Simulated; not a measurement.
# Ag2TmAs, PBE: a self-consistent calculation at fixed positions

Program: an electronic-structure code (development build), plane waves with its own PAW datasets. The cell is a known structure type with other elements put in, then strained and with its atoms displaced. It was generated, and needn't be a real material.

## Input

Lengths are in Å, energies in eV and positions fractional. Keys for the starting density, mixing and convergence are left out.

```yaml
crystal:
  lattice:
    - [0.025941, 3.433975, 3.477877]
    - [3.265014, 0.03866, 3.465157]
    - [3.250712, 3.406953, 0.052963]
  atoms:
    - { symbol: Ag, position: [0.261738, 0.258, 0.293912] }
    - { symbol: Ag, position: [0.715897, 0.756762, 0.78791] }
    - { symbol: Tm, position: [0.533281, 0.492842, 0.486476] }
    - { symbol: As, position: [0.983234, 0.039105, 0.985888] }
kpoints:
  mp_grid: { grid: [5, 5, 5], shift: [0.5, 0.5, 0.0] }
magnetization:
  spin_polarized: false
scf:
  occupations: { method: fermi_dirac }
  lower_state_search: "off"
hamiltonian:
  pseudopotentials: { kind: paw }
  xc: pbe
basis:
  ecutwfc: 420
```

## Result

- Free energy: -32949.1960 eV per cell, -8237.2990 eV per atom (its zero depends on the PAW datasets)
- Energy extrapolated to zero smearing: -32949.0175 eV per cell
- Valence electrons: 76
- k-points at the start of the run: 63
- Spin: not polarised

Electrons near each atom are the smooth valence density's integral over a sphere (radii in Å: Ag 1.40, Tm 1.40, As 1.40). The spheres may overlap, only waves up to 11 Å⁻¹ are summed, and the values aren't ionic charges.

| Atom | Electrons |
|---|---|
| Ag 1 | 18.19 |
| Ag 2 | 18.18 |
| Tm 3 | 21.05 |
| As 4 | 13.98 |

Long-wave Fourier components of the smooth valence density, as its integral over the cell times exp(-iG·r), in electrons:

| h k l | d, Å | Re | Im |
|---|---|---|---|
| 1 1 1 | 3.924 | -1.53 | -0.32 |
| 1 0 0 | 3.884 | -10.2 | 4.66 |
| 0 1 0 | 3.867 | -6.75 | -3.63 |
| 0 0 1 | 3.845 | -6.80 | -0.37 |
| 1 1 0 | 3.444 | 0.27 | -4.97 |
| 1 0 1 | 3.401 | 0.79 | 5.01 |
| 0 1 1 | 3.245 | 1.33 | 8.48 |
| 2 1 1 | 2.443 | 41.7 | -6.74 |
| 0 1 -1 | 2.397 | 41.9 | 1.04 |
| 1 2 1 | 2.376 | 41.0 | -8.49 |
| 1 1 2 | 2.352 | 39.3 | -9.04 |
| 1 0 -1 | 2.348 | 40.2 | 2.74 |
| 1 -1 0 | 2.344 | 40.7 | 1.80 |
| 2 2 1 | 2.082 | -9.82 | 2.64 |

This state isn't known to be the ground state.
